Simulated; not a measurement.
# Mn2W2O8, r2SCAN +U: a self-consistent calculation at fixed positions

Program: an electronic-structure code (development build), plane waves with its own PAW datasets. The cell matches entry 9013908 of the Crystallography Open Database, at 1.041 times its volume per atom.

## Input

Lengths are in Å, energies in eV and positions fractional. Keys for the starting density, mixing and convergence are left out.

```yaml
crystal:
  lattice:
    - [4.89331504, 0.0, 0.0]
    - [0.0, 5.83929986, 0.0]
    - [-0.10077125, 0.0, 5.0639126]
  symmetry: { detect: false, time_reversal: true }
  atoms:
    - { symbol: Mn, position: [0.5, 0.6849, 0.25], spin: 4.5 }
    - { symbol: Mn, position: [0.5, 0.3151, 0.75], spin: 4.5 }
    - { symbol: W, position: [0.0, 0.18, 0.25], spin: 1.0 }
    - { symbol: W, position: [0.0, 0.82, 0.75], spin: 1.0 }
    - { symbol: O, position: [0.211, 0.102, 0.941] }
    - { symbol: O, position: [0.789, 0.102, 0.559] }
    - { symbol: O, position: [0.789, 0.898, 0.059] }
    - { symbol: O, position: [0.211, 0.898, 0.441] }
    - { symbol: O, position: [0.25, 0.375, 0.392] }
    - { symbol: O, position: [0.75, 0.375, 0.108] }
    - { symbol: O, position: [0.75, 0.625, 0.608] }
    - { symbol: O, position: [0.25, 0.625, 0.892] }
kpoints:
  mp_grid: { grid: [4, 3, 4], shift: [0.0, 0.0, 0.5] }
magnetization:
  spin_polarized: true
scf:
  occupations: { method: fermi_dirac }
  lower_state_search: standard
hamiltonian:
  pseudopotentials: { kind: paw }
  xc: r2scan
  hubbard:
    projectors: all-electron-ortho-atomic
    sites: [{ species: Mn, l: d, u_eff: 3.2 }]
basis:
  ecutwfc: 500
```

## Result

- Free energy: -33156.9334 eV per cell, -2763.0778 eV per atom (its zero depends on the PAW datasets)
- Energy extrapolated to zero smearing: -33156.9334 eV per cell
- Valence electrons: 106
- k-points at the start of the run: 24
- Spin: collinear
- Total spin moment of the cell: about 0.0 μB

Electrons near each atom are the smooth valence density's integral over a sphere (radii in Å: Mn 1.40, W 1.40, O 0.95). The spheres may overlap, only waves up to 11 Å⁻¹ are summed, and the values aren't ionic charges. The spin moments are the program's own, from other spheres that don't overlap.

| Atom | Electrons | Spin moment, μB |
|---|---|---|
| Mn 1 | 13.94 | -4.24 |
| Mn 2 | 13.94 | 4.24 |
| W 3 | 13.33 | 0.01 |
| W 4 | 13.33 | -0.01 |
| O 5 | 5.79 | 0.00 |
| O 6 | 5.79 | 0.00 |
| O 7 | 5.79 | 0.00 |
| O 8 | 5.79 | 0.00 |
| O 9 | 5.79 | 0.00 |
| O 10 | 5.79 | 0.00 |
| O 11 | 5.79 | 0.00 |
| O 12 | 5.79 | 0.00 |

Long-wave Fourier components of the smooth valence density, as its integral over the cell times exp(-iG·r), in electrons:

| h k l | d, Å | Re | Im |
|---|---|---|---|
| 0 1 0 | 5.839 | 1.22 | 0.00 |
| 1 0 0 | 4.892 | 0.80 | 0.00 |
| 0 1 1 | 3.826 | 0.62 | 0.00 |
| 0 1 -1 | 3.826 | -0.62 | 0.00 |
| 1 1 0 | 3.750 | 20.3 | 0.00 |
| 1 -1 0 | 3.750 | 20.3 | 0.00 |
| 1 1 -1 | 3.036 | 31.1 | 0.00 |
| 1 -1 -1 | 3.036 | -31.1 | 0.00 |
| 1 1 1 | 2.992 | -30.5 | 0.00 |
| 1 -1 1 | 2.992 | 30.5 | 0.00 |
| 0 2 0 | 2.920 | -17.7 | 0.00 |
| 0 0 2 | 2.532 | -15.0 | 0.00 |
| 0 2 1 | 2.529 | -6.99 | 0.00 |
| 0 2 -1 | 2.529 | 6.99 | 0.00 |

This state isn't known to be the ground state.
